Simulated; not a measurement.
# Mn2Ge2F6, LDA +U: a self-consistent calculation at fixed positions

Program: an electronic-structure code (development build), plane waves with its own PAW datasets. The cell is a known structure type with other elements put in, then strained and with its atoms displaced. It was generated, and needn't be a real material.

## Input

Lengths are in Å, energies in eV and positions fractional. Keys for the starting density, mixing and convergence are left out.

```yaml
crystal:
  lattice:
    - [5.314371, 0.017925, -0.106101]
    - [-2.641662, 4.510127, -0.123736]
    - [-2.753031, 1.30304, 4.980702]
  atoms:
    - { symbol: Mn, position: [0.364808, 0.638853, 0.090661], spin: 4.5 }
    - { symbol: Mn, position: [0.634248, 0.361444, 0.91075], spin: -4.5 }
    - { symbol: Ge, position: [0.1473, 0.840208, 0.468479] }
    - { symbol: Ge, position: [0.845095, 0.161653, 0.530758] }
    - { symbol: F, position: [0.550751, 0.788532, 0.715214] }
    - { symbol: F, position: [0.207364, 0.043367, 0.723688] }
    - { symbol: F, position: [0.955401, 0.43445, 0.723974] }
    - { symbol: F, position: [0.436001, 0.204169, 0.286812] }
    - { symbol: F, position: [0.792912, 0.951009, 0.28121] }
    - { symbol: F, position: [0.032914, 0.562221, 0.274911] }
kpoints:
  mp_grid: { grid: [4, 4, 4], shift: [0.5, 0.0, 0.5] }
magnetization:
  spin_polarized: true
scf:
  occupations: { method: fermi_dirac }
hamiltonian:
  pseudopotentials: { kind: paw }
  xc: lda
  hubbard:
    projectors: all-electron-ortho-atomic
    sites: [{ species: Mn, l: d, u_eff: 1.8 }]
    double_counting: amf
basis:
  ecutwfc: 420
```

## Result

- Free energy: -20868.7957 eV per cell, -2086.8796 eV per atom (its zero depends on the PAW datasets)
- Energy extrapolated to zero smearing: -20868.7586 eV per cell
- Valence electrons: 100
- k-points at the start of the run: 32
- Spin: collinear
- Total spin moment of the cell: about 0.0 μB

Electrons near each atom are the smooth valence density's integral over a sphere (radii in Å: Mn 1.40, Ge 1.40, F 0.96). The spheres may overlap, only waves up to 11 Å⁻¹ are summed, and the values aren't ionic charges. The spin moments are the program's own, from other spheres that don't overlap.

| Atom | Electrons | Spin moment, μB |
|---|---|---|
| Mn 1 | 14.12 | 3.27 |
| Mn 2 | 14.13 | -3.27 |
| Ge 3 | 13.75 | 0.00 |
| Ge 4 | 13.65 | 0.00 |
| F 5 | 6.74 | -0.01 |
| F 6 | 6.78 | -0.01 |
| F 7 | 6.76 | 0.00 |
| F 8 | 6.74 | 0.01 |
| F 9 | 6.79 | 0.01 |
| F 10 | 6.76 | 0.00 |

Long-wave Fourier components of the smooth valence density, as its integral over the cell times exp(-iG·r), in electrons:

| h k l | d, Å | Re | Im |
|---|---|---|---|
| 0 0 1 | 4.972 | -8.60 | -0.10 |
| 0 1 0 | 4.412 | -0.18 | 0.12 |
| 1 -1 -1 | 4.361 | 0.50 | 0.61 |
| 1 0 0 | 4.295 | 0.49 | 0.22 |
| 1 0 -1 | 4.042 | -17.3 | -0.04 |
| 1 -1 0 | 3.904 | -16.0 | -0.67 |
| 0 1 1 | 3.732 | -15.1 | -0.06 |
| 0 1 -1 | 2.990 | -31.0 | 0.12 |
| 1 -1 -2 | 2.881 | -30.9 | -0.59 |
| 1 0 1 | 2.794 | -28.8 | -0.69 |
| 2 -1 -1 | 2.655 | 24.1 | 0.68 |
| 1 1 0 | 2.621 | 23.1 | -0.39 |
| 1 -2 -1 | 2.611 | 22.1 | 0.82 |
| 1 0 -2 | 2.590 | 9.37 | 0.26 |

This state isn't known to be the ground state.
